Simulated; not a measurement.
# NaInO2, PBE: a self-consistent calculation at fixed positions

Program: an electronic-structure code (development build), plane waves with its own PAW datasets. The cell is a known structure type with other elements put in, then strained and with its atoms displaced. It was generated, and needn't be a real material.

## Input

Lengths are in Å, energies in eV and positions fractional. Keys for the starting density, mixing and convergence are left out.

```yaml
crystal:
  lattice:
    - [1.473294, 2.574652, -0.014414]
    - [-1.592339, 2.643383, -0.006338]
    - [0.024777, -1.761458, 5.530915]
  atoms:
    - { symbol: Na, position: [0.999426, 0.985758, 0.99578] }
    - { symbol: In, position: [0.506872, 0.503289, 0.49932] }
    - { symbol: O, position: [0.213912, 0.232776, 0.685006] }
    - { symbol: O, position: [0.787382, 0.743481, 0.319507] }
kpoints:
  mp_grid: { grid: [7, 7, 3], shift: [0.5, 0.5, 0.5] }
magnetization:
  spin_polarized: false
scf:
  occupations: { method: fermi_dirac }
  lower_state_search: "off"
hamiltonian:
  pseudopotentials: { kind: paw }
  xc: pbe
basis:
  ecutwfc: 420
```

## Result

- Free energy: -8218.7397 eV per cell, -2054.6849 eV per atom (its zero depends on the PAW datasets)
- Energy extrapolated to zero smearing: -8218.7397 eV per cell
- Valence electrons: 34
- k-points at the start of the run: 74
- Spin: not polarised

Electrons near each atom are the smooth valence density's integral over a sphere (radii in Å: Na 1.40, In 1.40, O 0.95). The spheres may overlap, only waves up to 11 Å⁻¹ are summed, and the values aren't ionic charges.

| Atom | Electrons |
|---|---|
| Na 1 | 8.41 |
| In 2 | 12.58 |
| O 3 | 5.85 |
| O 4 | 5.87 |

Long-wave Fourier components of the smooth valence density, as the integral over the cell of the density times exp(-iG·r), in electrons:

| h k l | d, Å | Re | Im |
|---|---|---|---|
| 0 0 1 | 5.524 | -7.34 | 0.24 |
| 0 0 2 | 2.762 | 7.65 | 0.57 |
| 0 1 0 | 2.660 | -0.21 | 0.72 |
| 1 1 -1 | 2.579 | 0.94 | 0.96 |
| 0 1 -1 | 2.562 | 5.22 | -0.44 |
| 1 0 0 | 2.556 | 1.54 | 0.30 |
| 1 1 0 | 2.481 | 4.80 | -0.37 |
| 1 0 -1 | 2.479 | 4.67 | -0.52 |
| 0 1 1 | 2.260 | 17.9 | 0.97 |
| 1 1 -2 | 2.215 | 17.1 | 0.41 |
| 1 0 1 | 2.188 | 16.7 | -0.14 |
| 0 1 -2 | 2.090 | 5.00 | 0.83 |
| 1 0 -2 | 2.050 | 4.03 | 0.08 |
| 1 1 1 | 2.041 | 4.35 | 1.17 |

This state isn't known to be the ground state.
